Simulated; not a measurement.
# SmS, PBE: a self-consistent calculation at fixed positions

Program: an electronic-structure code (development build), plane waves with its own PAW datasets. The cell is a known structure type with other elements put in, at an estimated volume. It was generated, and needn't be a real material.

## Input

Lengths are in Å, energies in eV and positions fractional. Keys for the starting density, mixing and convergence are left out.

```yaml
crystal:
  lattice:
    - [0.0, 3.015105, 3.015105]
    - [3.015105, 0.0, 3.015105]
    - [3.015105, 3.015105, 0.0]
  atoms:
    - { symbol: Sm, position: [0.0, 0.0, 0.0] }
    - { symbol: S, position: [0.5, 0.5, 0.5] }
kpoints:
  mp_grid: { grid: [5, 5, 5], shift: [0.0, 0.0, 0.0] }
magnetization:
  spin_polarized: false
scf:
  occupations: { method: fermi_dirac }
  lower_state_search: "off"
hamiltonian:
  pseudopotentials: { kind: paw }
  xc: pbe
basis:
  ecutwfc: 420
```

## Result

- Free energy: -9146.2050 eV per cell, -4573.1025 eV per atom (its zero depends on the PAW datasets)
- Energy extrapolated to zero smearing: -9145.7846 eV per cell
- Valence electrons: 22
- k-points at the start of the run: 10
- Spin: not polarised

Electrons near each atom are the smooth valence density's integral over a sphere (radii in Å: Sm 1.40, S 1.32). The spheres may overlap, only waves up to 11 Å⁻¹ are summed, and the values aren't ionic charges.

| Atom | Electrons |
|---|---|
| Sm 1 | 13.63 |
| S 2 | 5.31 |

Long-wave Fourier components of the smooth valence density, as its integral over the cell times exp(-iG·r), in electrons:

| h k l | d, Å | Re | Im |
|---|---|---|---|
| 0 0 1 | 3.482 | 6.55 | 0.00 |
| 0 1 0 | 3.482 | 6.55 | 0.00 |
| 1 0 0 | 3.482 | 6.55 | 0.00 |
| 1 1 1 | 3.482 | 6.55 | 0.00 |
| 0 1 1 | 3.015 | 11.4 | 0.00 |
| 1 0 1 | 3.015 | 11.4 | 0.00 |
| 1 1 0 | 3.015 | 11.4 | 0.00 |
| 1 2 1 | 2.132 | 6.78 | 0.00 |
| 2 1 1 | 2.132 | 6.78 | 0.00 |
| 0 1 -1 | 2.132 | 6.78 | 0.00 |
| 1 0 -1 | 2.132 | 6.78 | 0.00 |
| 1 1 2 | 2.132 | 6.78 | 0.00 |
| 1 -1 0 | 2.132 | 6.78 | 0.00 |
| 1 1 -1 | 1.818 | 3.92 | 0.00 |

This state isn't known to be the ground state.
